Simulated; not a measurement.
# Ca7, r2SCAN: a self-consistent calculation at fixed positions

Program: an electronic-structure code (development build), plane waves with its own PAW datasets. The system is an isolated atom, molecule or cluster in a periodic box.

## Input

Lengths are in Å, energies in eV and positions fractional. Keys for the starting density, mixing and convergence are left out.

```yaml
crystal:
  lattice:
    - [12.542855, 0.0, 0.0]
    - [0.0, 19.474195, 0.0]
    - [0.0, 0.0, 20.51934]
  atoms:
    - { symbol: Ca, position: [0.457257062, 0.433674759, 0.499924095] }
    - { symbol: Ca, position: [0.555705706, 0.436376225, 0.356040778] }
    - { symbol: Ca, position: [0.546111493, 0.571650335, 0.580341052] }
    - { symbol: Ca, position: [0.551147291, 0.286159143, 0.578019557] }
    - { symbol: Ca, position: [0.444294294, 0.713840857, 0.509013689] }
    - { symbol: Ca, position: [0.460814371, 0.575229128, 0.271583727] }
    - { symbol: Ca, position: [0.449680757, 0.28704833, 0.728416273] }
kpoints:
  mp_grid: { grid: [1, 1, 1], shift: [0.0, 0.0, 0.0] }
magnetization:
  spin_polarized: false
scf:
  occupations: { method: fermi_dirac }
  lower_state_search: "off"
hamiltonian:
  pseudopotentials: { kind: paw }
  xc: r2scan
basis:
  ecutwfc: 500
```

## Result

- Free energy: -12739.0036 eV per cell, -1819.8577 eV per atom (its zero depends on the PAW datasets)
- Energy extrapolated to zero smearing: -12738.7878 eV per cell
- Valence electrons: 70
- k-points at the start of the run: 1
- Spin: not polarised

Electrons near each atom are the smooth valence density's integral over a sphere (radii in Å: Ca 1.40). The spheres may overlap, only waves up to 11 Å⁻¹ are summed, and the values aren't ionic charges.

| Atom | Electrons |
|---|---|
| Ca 1 | 8.32 |
| Ca 2 | 8.30 |
| Ca 3 | 8.28 |
| Ca 4 | 8.28 |
| Ca 5 | 8.24 |
| Ca 6 | 8.23 |
| Ca 7 | 8.25 |

Long-wave Fourier components of the smooth valence density, as its integral over the cell times exp(-iG·r), in electrons:

| h k l | d, Å | Re | Im |
|---|---|---|---|
| 0 0 1 | 20.519 | -45.5 | 2.18 |
| 0 1 0 | 19.474 | -42.2 | -8.58 |
| 0 1 1 | 14.125 | 39.9 | 10.0 |
| 0 1 -1 | 14.125 | 15.0 | -5.71 |
| 1 0 0 | 12.543 | -63.3 | -2.10 |
| 1 0 1 | 10.702 | 41.9 | -2.42 |
| 1 0 -1 | 10.702 | 40.6 | 1.37 |
| 1 1 0 | 10.545 | 41.6 | 7.45 |
| 1 -1 0 | 10.545 | 35.1 | -8.09 |
| 0 0 2 | 10.260 | 8.69 | -7.48 |
| 0 2 0 | 9.737 | -0.82 | 2.97 |
| 1 1 1 | 9.379 | -39.9 | -11.8 |
| 1 1 -1 | 9.379 | -18.1 | 9.97 |
| 1 -1 1 | 9.379 | -9.16 | -0.28 |

This state isn't known to be the ground state.
